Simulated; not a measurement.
# Li4Sn2Zr, PBE: a self-consistent calculation at fixed positions

Program: an electronic-structure code (development build), plane waves with its own PAW datasets. The cell is a known structure type with other elements put in, at an estimated volume. It was generated, and needn't be a real material.

## Input

Lengths are in Å, energies in eV and positions fractional. Keys for the starting density, mixing and convergence are left out.

```yaml
crystal:
  lattice:
    - [4.97253, 0.0, 0.0]
    - [-2.486265, 4.306338, 0.0]
    - [-2.486265, 1.435446, 6.383394]
  atoms:
    - { symbol: Li, position: [0.787, 0.213, 0.361] }
    - { symbol: Li, position: [0.213, 0.787, 0.639] }
    - { symbol: Li, position: [0.927, 0.073, 0.781] }
    - { symbol: Li, position: [0.073, 0.927, 0.219] }
    - { symbol: Sn, position: [0.635, 0.365, 0.905] }
    - { symbol: Sn, position: [0.365, 0.635, 0.095] }
    - { symbol: Zr, position: [0.5, 0.5, 0.5] }
kpoints:
  mp_grid: { grid: [4, 4, 3], shift: [0.0, 0.0, 0.0] }
magnetization:
  spin_polarized: false
scf:
  occupations: { method: cold, width: 0.2467 }
  lower_state_search: "off"
hamiltonian:
  pseudopotentials: { kind: paw }
  xc: pbe
basis:
  ecutwfc: 420
```

## Result

- Free energy: -17050.0304 eV per cell, -2435.7186 eV per atom (its zero depends on the PAW datasets)
- Energy extrapolated to zero smearing: -17050.0222 eV per cell
- Valence electrons: 52
- k-points at the start of the run: 17
- Spin: not polarised

Electrons near each atom are the smooth valence density's integral over a sphere (radii in Å: Li 1.40, Sn 1.40, Zr 1.40). The spheres may overlap, only waves up to 11 Å⁻¹ are summed, and the values aren't ionic charges.

| Atom | Electrons |
|---|---|
| Li 1 | 2.72 |
| Li 2 | 2.72 |
| Li 3 | 2.64 |
| Li 4 | 2.64 |
| Sn 5 | 12.37 |
| Sn 6 | 12.37 |
| Zr 7 | 10.14 |

Long-wave Fourier components of the smooth valence density, as its integral over the cell times exp(-iG·r), in electrons:

| h k l | d, Å | Re | Im |
|---|---|---|---|
| 0 0 1 | 6.383 | 7.65 | 0.00 |
| 1 0 0 | 4.201 | -16.8 | 0.00 |
| 1 -1 -1 | 4.201 | -16.8 | 0.00 |
| 0 1 0 | 4.201 | -16.8 | 0.00 |
| 1 0 -1 | 3.927 | 3.89 | 0.00 |
| 1 -1 0 | 3.927 | 3.90 | 0.00 |
| 0 1 1 | 3.927 | 3.89 | 0.00 |
| 1 0 1 | 3.202 | -9.18 | 0.00 |
| 1 -1 -2 | 3.202 | -9.17 | 0.00 |
| 0 1 -1 | 3.202 | -9.18 | 0.00 |
| 0 0 2 | 3.192 | 8.09 | 0.00 |
| 0 1 2 | 2.862 | 2.47 | 0.00 |
| 1 0 -2 | 2.862 | 2.47 | 0.00 |
| 1 -1 1 | 2.862 | 2.46 | 0.00 |

This state isn't known to be the ground state.
